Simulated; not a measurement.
# H8Cl8, PBE: a self-consistent calculation at fixed positions

Program: an electronic-structure code (development build), plane waves with its own PAW datasets. The cell is a known structure type with other elements put in, at an estimated volume. It was generated, and needn't be a real material.

## Input

Lengths are in Å, energies in eV and positions fractional. Keys for the starting density, mixing and convergence are left out.

```yaml
crystal:
  lattice:
    - [-3.511684, 5.1261, 3.797072]
    - [4.118023, -5.1261, 3.797072]
    - [3.511684, 5.1261, -3.797072]
  atoms:
    - { symbol: H, position: [0.2321, 0.4986, 0.9265] }
    - { symbol: H, position: [0.4279, 0.0014, 0.2335] }
    - { symbol: H, position: [0.7679, 0.5014, 0.0735] }
    - { symbol: H, position: [0.5721, 0.9986, 0.7665] }
    - { symbol: H, position: [0.4376, 0.5198, 0.2794] }
    - { symbol: H, position: [0.7596, 0.9802, 0.4178] }
    - { symbol: H, position: [0.5624, 0.4802, 0.7206] }
    - { symbol: H, position: [0.2404, 0.0198, 0.5822] }
    - { symbol: Cl, position: [0.2282, 0.4942, 0.7334] }
    - { symbol: Cl, position: [0.2392, 0.0058, 0.234] }
    - { symbol: Cl, position: [0.7718, 0.5058, 0.2666] }
    - { symbol: Cl, position: [0.7608, 0.9942, 0.766] }
    - { symbol: Cl, position: [0.2494, 0.5256, 0.2796] }
    - { symbol: Cl, position: [0.754, 0.9744, 0.2238] }
    - { symbol: Cl, position: [0.7506, 0.4744, 0.7204] }
    - { symbol: Cl, position: [0.246, 0.0256, 0.7762] }
kpoints:
  mp_grid: { grid: [3, 3, 3], shift: [0.5, 0.0, 0.5] }
magnetization:
  spin_polarized: false
scf:
  occupations: { method: cold, width: 0.0333 }
  lower_state_search: "off"
hamiltonian:
  pseudopotentials: { kind: paw }
  xc: pbe
basis:
  ecutwfc: 420
```

## Result

- Free energy: -8769.7901 eV per cell, -548.1119 eV per atom (its zero depends on the PAW datasets)
- Energy extrapolated to zero smearing: -8769.7901 eV per cell
- Valence electrons: 64
- k-points at the start of the run: 10
- Spin: not polarised

Electrons near each atom are the smooth valence density's integral over a sphere (radii in Å: H 0.66, Cl 1.28). The spheres may overlap, only waves up to 11 Å⁻¹ are summed, and the values aren't ionic charges.

| Atom | Electrons |
|---|---|
| H 1 | 0.65 |
| H 2 | 0.65 |
| H 3 | 0.65 |
| H 4 | 0.65 |
| H 5 | 0.65 |
| H 6 | 0.65 |
| H 7 | 0.65 |
| H 8 | 0.65 |
| Cl 9 | 6.25 |
| Cl 10 | 6.25 |
| Cl 11 | 6.25 |
| Cl 12 | 6.25 |
| Cl 13 | 6.25 |
| Cl 14 | 6.25 |
| Cl 15 | 6.25 |
| Cl 16 | 6.25 |

Long-wave Fourier components of the smooth valence density, as its integral over the cell times exp(-iG·r), in electrons:

| h k l | d, Å | Re | Im |
|---|---|---|---|
| 0 0 1 | 6.108 | -0.37 | 0.00 |
| 1 -1 0 | 6.108 | 0.37 | 0.00 |
| 0 1 -1 | 6.102 | 0.09 | 0.00 |
| 1 0 0 | 6.102 | 0.09 | 0.00 |
| 1 -1 1 | 5.126 | -0.15 | 0.00 |
| 1 -1 -1 | 3.803 | 0.34 | 0.00 |
| 1 1 -1 | 3.797 | -0.27 | 0.00 |
| 1 0 1 | 3.782 | 0.29 | 0.00 |
| 1 -2 1 | 3.782 | -0.29 | 0.00 |
| 0 1 -2 | 3.641 | 0.04 | 0.00 |
| 2 -1 0 | 3.641 | -0.04 | 0.00 |
| 0 1 1 | 3.324 | 5.18 | 0.00 |
| 1 -2 0 | 3.324 | 5.18 | 0.00 |
| 0 2 -1 | 3.321 | 1.05 | 0.00 |

This state isn't known to be the ground state.
